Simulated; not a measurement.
# B3Pt9Li3, PBEsol: a self-consistent calculation at fixed positions

Program: an electronic-structure code (development build), plane waves with its own PAW datasets. The cell is a slab in vacuum. It was generated, and needn't be a real material.

## Input

Lengths are in Å, energies in eV and positions fractional. Keys for the starting density, mixing and convergence are left out.

```yaml
crystal:
  lattice:
    - [9.05068, 0.0, 0.0]
    - [4.332677, 7.601533, 0.0]
    - [0.0, 0.0, 11.427719]
  atoms:
    - { symbol: B, position: [0.977702, 0.009693, 0.048415] }
    - { symbol: B, position: [0.303254, 0.327902, 0.163397] }
    - { symbol: B, position: [0.659205, 0.646663, 0.179922] }
    - { symbol: Pt, position: [0.47408, 0.372847, 0.061225] }
    - { symbol: Pt, position: [0.339309, 0.152394, 0.063496] }
    - { symbol: Pt, position: [0.160606, 0.515482, 0.062657] }
    - { symbol: Pt, position: [0.846083, 0.670476, 0.063657] }
    - { symbol: Pt, position: [0.4948, 0.828263, 0.06205] }
    - { symbol: Pt, position: [0.649732, 0.505928, 0.053398] }
    - { symbol: Li, position: [0.334453, 0.63536, 0.185027] }
    - { symbol: Li, position: [0.679272, 0.985491, 0.192567] }
    - { symbol: Li, position: [0.969123, 0.336143, 0.170699] }
    - { symbol: Pt, position: [0.831064, 0.176823, 0.200087] }
    - { symbol: Pt, position: [0.159686, 0.002452, 0.196176] }
    - { symbol: Pt, position: [0.999374, 0.796067, 0.175743] }
kpoints:
  mp_grid: { grid: [3, 3, 1], shift: [0.5, 0.0, 0.0] }
magnetization:
  spin_polarized: false
scf:
  occupations: { method: cold, width: 0.1241 }
  lower_state_search: "off"
hamiltonian:
  pseudopotentials: { kind: paw }
  xc: pbesol
basis:
  ecutwfc: 420
```

## Result

- Free energy: -112507.6506 eV per cell, -7500.5100 eV per atom (its zero depends on the PAW datasets)
- Energy extrapolated to zero smearing: -112507.6534 eV per cell
- Valence electrons: 180
- k-points at the start of the run: 5
- Spin: not polarised

Electrons near each atom are the smooth valence density's integral over a sphere (radii in Å: B 1.15, Pt 1.40, Li 1.40). The spheres may overlap, only waves up to 11 Å⁻¹ are summed, and the values aren't ionic charges.

| Atom | Electrons |
|---|---|
| B 1 | 2.28 |
| B 2 | 3.56 |
| B 3 | 2.94 |
| Pt 4 | 17.17 |
| Pt 5 | 17.23 |
| Pt 6 | 17.37 |
| Pt 7 | 17.05 |
| Pt 8 | 17.13 |
| Pt 9 | 17.28 |
| Li 10 | 2.80 |
| Li 11 | 2.61 |
| Li 12 | 2.88 |
| Pt 13 | 16.89 |
| Pt 14 | 16.82 |
| Pt 15 | 17.02 |

Long-wave Fourier components of the smooth valence density, as the integral over the cell of the density times exp(-iG·r), in electrons:

| h k l | d, Å | Re | Im |
|---|---|---|---|
| 0 0 1 | 11.428 | 124 | -101 |
| 1 0 0 | 7.863 | 0.91 | -2.92 |
| 1 1 0 | 7.690 | 1.26 | 1.52 |
| 0 1 0 | 7.601 | -7.08 | 6.34 |
| 1 0 1 | 6.478 | -16.9 | -20.6 |
| 1 0 -1 | 6.478 | -14.8 | 13.6 |
| 1 1 1 | 6.380 | -13.7 | -12.0 |
| 1 1 -1 | 6.380 | -15.4 | 17.0 |
| 0 1 1 | 6.329 | -19.3 | -4.86 |
| 0 1 -1 | 6.329 | -23.3 | 18.9 |
| 0 0 2 | 5.714 | 27.4 | -107 |
| 1 0 2 | 4.622 | -42.2 | -3.92 |
| 1 0 -2 | 4.622 | -34.7 | -1.90 |
| 1 1 2 | 4.586 | -29.9 | 4.52 |

This state isn't known to be the ground state.
